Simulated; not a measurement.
# Ta2Te6Hf2Zn, r2SCAN: a self-consistent calculation at fixed positions

Program: an electronic-structure code (development build), plane waves with its own PAW datasets. The cell is a crystal's, with a point defect. It was generated, and needn't be a real material.

## Input

Lengths are in Å, energies in eV and positions fractional. Keys for the starting density, mixing and convergence are left out.

```yaml
crystal:
  lattice:
    - [7.607848, -0.132893, 0.123369]
    - [-0.065038, 3.663581, 0.035891]
    - [-3.202808, 0.151892, 9.580593]
  atoms:
    - { symbol: Ta, position: [0.339113, 0.337709, 0.302801] }
    - { symbol: Ta, position: [0.662982, 0.849991, 0.699392] }
    - { symbol: Te, position: [0.935997, 0.361891, 0.186391] }
    - { symbol: Te, position: [0.054856, 0.86278, 0.813273] }
    - { symbol: Te, position: [0.481158, 0.863832, 0.157532] }
    - { symbol: Te, position: [0.520658, 0.367812, 0.839122] }
    - { symbol: Te, position: [0.717116, 0.371231, 0.49698] }
    - { symbol: Te, position: [0.281499, 0.871234, 0.498878] }
    - { symbol: Hf, position: [0.117985, 0.865349, 0.093784] }
    - { symbol: Hf, position: [0.888387, 0.360871, 0.913059] }
    - { symbol: Zn, position: [0.125525, 0.313657, 0.63357] }
kpoints:
  mp_grid: { grid: [3, 5, 2], shift: [0.5, 0.0, 0.0] }
magnetization:
  spin_polarized: false
scf:
  occupations: { method: methfessel_paxton, width: 0.0256 }
  lower_state_search: "off"
hamiltonian:
  pseudopotentials: { kind: paw }
  xc: r2scan
basis:
  ecutwfc: 500
```

## Result

- Free energy: -96649.9973 eV per cell, -8786.3634 eV per atom (its zero depends on the PAW datasets)
- Energy extrapolated to zero smearing: -96649.9973 eV per cell
- Valence electrons: 186
- k-points at the start of the run: 16
- Spin: not polarised

Electrons near each atom are the smooth valence density's integral over a sphere (radii in Å: Ta 1.40, Te 1.40, Hf 1.40, Zn 1.40). The spheres may overlap, only waves up to 11 Å⁻¹ are summed, and the values aren't ionic charges.

| Atom | Electrons |
|---|---|
| Ta 1 | 11.23 |
| Ta 2 | 11.24 |
| Te 3 | 14.44 |
| Te 4 | 14.56 |
| Te 5 | 14.30 |
| Te 6 | 14.33 |
| Te 7 | 14.17 |
| Te 8 | 14.28 |
| Hf 9 | 24.57 |
| Hf 10 | 24.58 |
| Zn 11 | 11.16 |

Long-wave Fourier components of the smooth valence density, as its integral over the cell times exp(-iG·r), in electrons:

| h k l | d, Å | Re | Im |
|---|---|---|---|
| 0 0 1 | 9.630 | 24.4 | 7.44 |
| 1 0 0 | 7.252 | 24.3 | -7.56 |
| 1 0 -1 | 6.872 | 51.8 | -0.33 |
| 1 0 1 | 5.102 | 6.97 | 10.5 |
| 0 0 2 | 4.815 | -1.13 | -10.4 |
| 1 0 -2 | 4.719 | 30.0 | 7.85 |
| 2 0 -1 | 3.791 | 27.1 | 5.27 |
| 0 1 0 | 3.661 | -2.79 | -9.05 |
| 2 0 0 | 3.626 | 14.8 | -8.76 |
| 1 0 2 | 3.549 | -9.99 | -5.60 |
| 0 1 1 | 3.446 | 10.3 | -1.76 |
| 2 0 -2 | 3.436 | 5.34 | 0.62 |
| 0 1 -1 | 3.399 | -5.77 | 12.3 |
| 1 0 -3 | 3.330 | 17.8 | -9.27 |

This state isn't known to be the ground state.
